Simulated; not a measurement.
# Sb4Cu2Pr2, r2SCAN +U: a self-consistent calculation at fixed positions

Program: an electronic-structure code (development build), plane waves with its own PAW datasets. The cell is strained, with displaced atoms. It was generated, and needn't be a real material.

## Input

Lengths are in Å, energies in eV and positions fractional. Keys for the starting density, mixing and convergence are left out.

```yaml
crystal:
  lattice:
    - [4.365161, -0.066014, 0.040001]
    - [-0.066014, 4.355868, -0.058729]
    - [0.094429, -0.138639, 10.306045]
  atoms:
    - { symbol: Sb, position: [0.244999, 0.242682, 0.655158] }
    - { symbol: Sb, position: [0.727384, 0.74158, 0.348144] }
    - { symbol: Cu, position: [0.765183, 0.251272, 0.998869] }
    - { symbol: Cu, position: [0.240986, 0.754389, 0.998252] }
    - { symbol: Pr, position: [0.25078, 0.254225, 0.249441] }
    - { symbol: Pr, position: [0.744093, 0.763312, 0.748341] }
    - { symbol: Sb, position: [0.754489, 0.240707, 0.496999] }
    - { symbol: Sb, position: [0.247577, 0.75063, 0.496789] }
kpoints:
  mp_grid: { grid: [4, 4, 2], shift: [0.0, 0.0, 0.5] }
magnetization:
  spin_polarized: false
scf:
  occupations: { method: fermi_dirac, width: 0.017 }
hamiltonian:
  pseudopotentials: { kind: paw }
  xc: r2scan
  hubbard:
    projectors: all-electron-ortho-atomic
    sites:
      - { species: Cu, l: d, u_eff: 1.69 }
      - { species: Pr, l: f, u_eff: 5.77 }
basis:
  ecutwfc: 500
```

## Result

- Free energy: -53144.5633 eV per cell, -6643.0704 eV per atom (its zero depends on the PAW datasets)
- Energy extrapolated to zero smearing: -53144.5603 eV per cell
- Valence electrons: 124
- k-points at the start of the run: 16
- Spin: not polarised

Electrons near each atom are the smooth valence density's integral over a sphere (radii in Å: Sb 1.40, Cu 1.40, Pr 1.40). The spheres may overlap, only waves up to 11 Å⁻¹ are summed, and the values aren't ionic charges.

| Atom | Electrons |
|---|---|
| Sb 1 | 13.47 |
| Sb 2 | 13.54 |
| Cu 3 | 18.12 |
| Cu 4 | 18.12 |
| Pr 5 | 10.39 |
| Pr 6 | 10.38 |
| Sb 7 | 13.55 |
| Sb 8 | 13.56 |

Eigenvalues of the Hubbard occupation matrices (for one spin):

- Cu 3 3d: 0.98 0.98 0.98 0.99 0.99
- Cu 4 3d: 0.98 0.98 0.98 0.99 0.99
- Pr 5 4f: 0.01 0.01 0.01 0.01 0.01 0.01 0.99
- Pr 6 4f: 0.01 0.01 0.01 0.01 0.01 0.01 0.99

Long-wave Fourier components of the smooth valence density, as its integral over the cell times exp(-iG·r), in electrons:

| h k l | d, Å | Re | Im |
|---|---|---|---|
| 0 0 1 | 10.302 | -7.52 | -0.05 |
| 0 0 2 | 5.151 | 31.6 | 1.51 |
| 1 0 0 | 4.363 | 1.41 | -0.19 |
| 0 1 0 | 4.353 | 1.44 | -0.04 |
| 0 1 -1 | 4.049 | -2.69 | -2.05 |
| 1 0 1 | 4.043 | 5.10 | 1.05 |
| 1 0 -1 | 3.992 | 0.24 | -1.57 |
| 0 1 1 | 3.972 | 2.17 | 1.43 |
| 0 0 3 | 3.434 | 30.6 | -0.96 |
| 0 1 -2 | 3.369 | 18.5 | 1.31 |
| 1 0 2 | 3.359 | -14.2 | -1.13 |
| 1 0 -2 | 3.301 | 20.7 | 1.85 |
| 0 1 2 | 3.282 | -17.1 | -0.48 |
| 1 -1 0 | 3.129 | -17.9 | 2.20 |

This state isn't known to be the ground state.
